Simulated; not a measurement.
# O, PBE: a self-consistent calculation at fixed positions

Program: an electronic-structure code (development build), plane waves with its own PAW datasets. The system is an isolated atom, molecule or cluster in a periodic box.

## Input

Lengths are in Å, energies in eV and positions fractional. Keys for the starting density, mixing and convergence are left out.

```yaml
crystal:
  lattice:
    - [8.819197, 0.0, 0.0]
    - [0.0, 8.756441, 0.0]
    - [0.0, 0.0, 9.110591]
  atoms:
    - { symbol: O, position: [0.5, 0.5, 0.5], spin: 2.0 }
kpoints:
  mp_grid: { grid: [1, 1, 1], shift: [0.0, 0.0, 0.0] }
magnetization:
  spin_polarized: true
scf:
  occupations: { method: fermi_dirac, width: 0.0186 }
hamiltonian:
  pseudopotentials: { kind: paw }
  xc: pbe
basis:
  ecutwfc: 420
```

## Result

- Free energy: -561.8432 eV per cell, -561.8432 eV per atom (its zero depends on the PAW datasets)
- Energy extrapolated to zero smearing: -561.8432 eV per cell
- Valence electrons: 6
- k-points at the start of the run: 1 (the crystal's symmetry wasn't imposed)
- Spin: collinear
- Total spin moment of the cell: about 2.0 μB

Electrons near each atom are the smooth valence density's integral over a sphere (radii in Å: O 0.95). The spheres may overlap, only waves up to 11 Å⁻¹ are summed, and the values aren't ionic charges. The spin moments are the program's own, from other spheres that don't overlap.

| Atom | Electrons | Spin moment, μB |
|---|---|---|
| O 1 | 5.02 | 2.00 |

Long-wave Fourier components of the smooth valence density, as its integral over the cell times exp(-iG·r), in electrons:

| h k l | d, Å | Re | Im |
|---|---|---|---|
| 0 0 1 | 9.111 | -5.77 | 0.00 |
| 1 0 0 | 8.819 | -5.73 | 0.00 |
| 0 1 0 | 8.756 | -5.72 | 0.00 |
| 1 0 1 | 6.337 | 5.49 | 0.00 |
| 1 0 -1 | 6.337 | 5.53 | 0.00 |
| 0 1 1 | 6.313 | 5.49 | 0.00 |
| 0 1 -1 | 6.313 | 5.52 | 0.00 |
| 1 1 0 | 6.214 | 5.41 | 0.00 |
| 1 -1 0 | 6.214 | 5.52 | 0.00 |
| 1 1 1 | 5.133 | -5.18 | 0.00 |
| 1 1 -1 | 5.133 | -5.24 | 0.00 |
| 1 -1 1 | 5.133 | -5.32 | 0.00 |
| 1 -1 -1 | 5.133 | -5.32 | 0.00 |
| 0 0 2 | 4.555 | 5.15 | 0.00 |

This state isn't known to be the ground state.
